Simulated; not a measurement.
# Ru2Ce2Si2F, PBE: a self-consistent calculation at fixed positions

Program: an electronic-structure code (development build), plane waves with its own PAW datasets. The cell is a crystal's, with a point defect. It was generated, and needn't be a real material.

## Input

Lengths are in Å, energies in eV and positions fractional. Keys for the starting density, mixing and convergence are left out.

```yaml
crystal:
  lattice:
    - [4.377354, 0.049705, 0.137088]
    - [0.049705, 4.336719, 0.039972]
    - [0.225181, 0.065658, 6.987373]
  atoms:
    - { symbol: Ru, position: [0.765843, 0.283418, 0.988258] }
    - { symbol: Ru, position: [0.254012, 0.734657, 0.003387] }
    - { symbol: Ce, position: [0.239176, 0.23378, 0.693345] }
    - { symbol: Ce, position: [0.732139, 0.760985, 0.298984] }
    - { symbol: Si, position: [0.265089, 0.261661, 0.169943] }
    - { symbol: Si, position: [0.762199, 0.736065, 0.83212] }
    - { symbol: F, position: [0.465866, 0.297707, 0.334463] }
kpoints:
  mp_grid: { grid: [4, 4, 3], shift: [0.5, 0.5, 0.5] }
magnetization:
  spin_polarized: false
scf:
  occupations: { method: fermi_dirac }
  lower_state_search: "off"
hamiltonian:
  pseudopotentials: { kind: paw }
  xc: pbe
basis:
  ecutwfc: 420
```

## Result

- Free energy: -26991.1474 eV per cell, -3855.8782 eV per atom (its zero depends on the PAW datasets)
- Energy extrapolated to zero smearing: -26990.9184 eV per cell
- Valence electrons: 71
- k-points at the start of the run: 24
- Spin: not polarised

Electrons near each atom are the smooth valence density's integral over a sphere (radii in Å: Ru 1.40, Ce 1.40, Si 1.40, F 0.96). The spheres may overlap, only waves up to 11 Å⁻¹ are summed, and the values aren't ionic charges.

| Atom | Electrons |
|---|---|
| Ru 1 | 15.46 |
| Ru 2 | 15.39 |
| Ce 3 | 9.37 |
| Ce 4 | 9.42 |
| Si 5 | 5.55 |
| Si 6 | 3.75 |
| F 7 | 6.94 |

Long-wave Fourier components of the smooth valence density, as its integral over the cell times exp(-iG·r), in electrons:

| h k l | d, Å | Re | Im |
|---|---|---|---|
| 0 0 1 | 6.976 | 22.4 | -5.05 |
| 1 0 0 | 4.370 | -5.26 | -1.33 |
| 0 1 0 | 4.335 | -4.72 | -5.45 |
| 1 0 1 | 3.813 | 10.4 | 7.15 |
| 0 1 1 | 3.712 | 1.82 | 4.77 |
| 0 1 -1 | 3.654 | -7.99 | 1.80 |
| 1 0 -1 | 3.602 | -2.59 | -5.33 |
| 0 0 2 | 3.488 | 8.08 | 5.59 |
| 1 1 0 | 3.112 | 8.05 | 2.13 |
| 1 -1 0 | 3.045 | -5.39 | -4.06 |
| 1 1 1 | 2.905 | 25.2 | -4.30 |
| 1 -1 1 | 2.823 | -24.0 | -0.59 |
| 1 0 2 | 2.814 | -4.00 | -4.32 |
| 1 1 -1 | 2.783 | 13.9 | -4.49 |

This state isn't known to be the ground state.
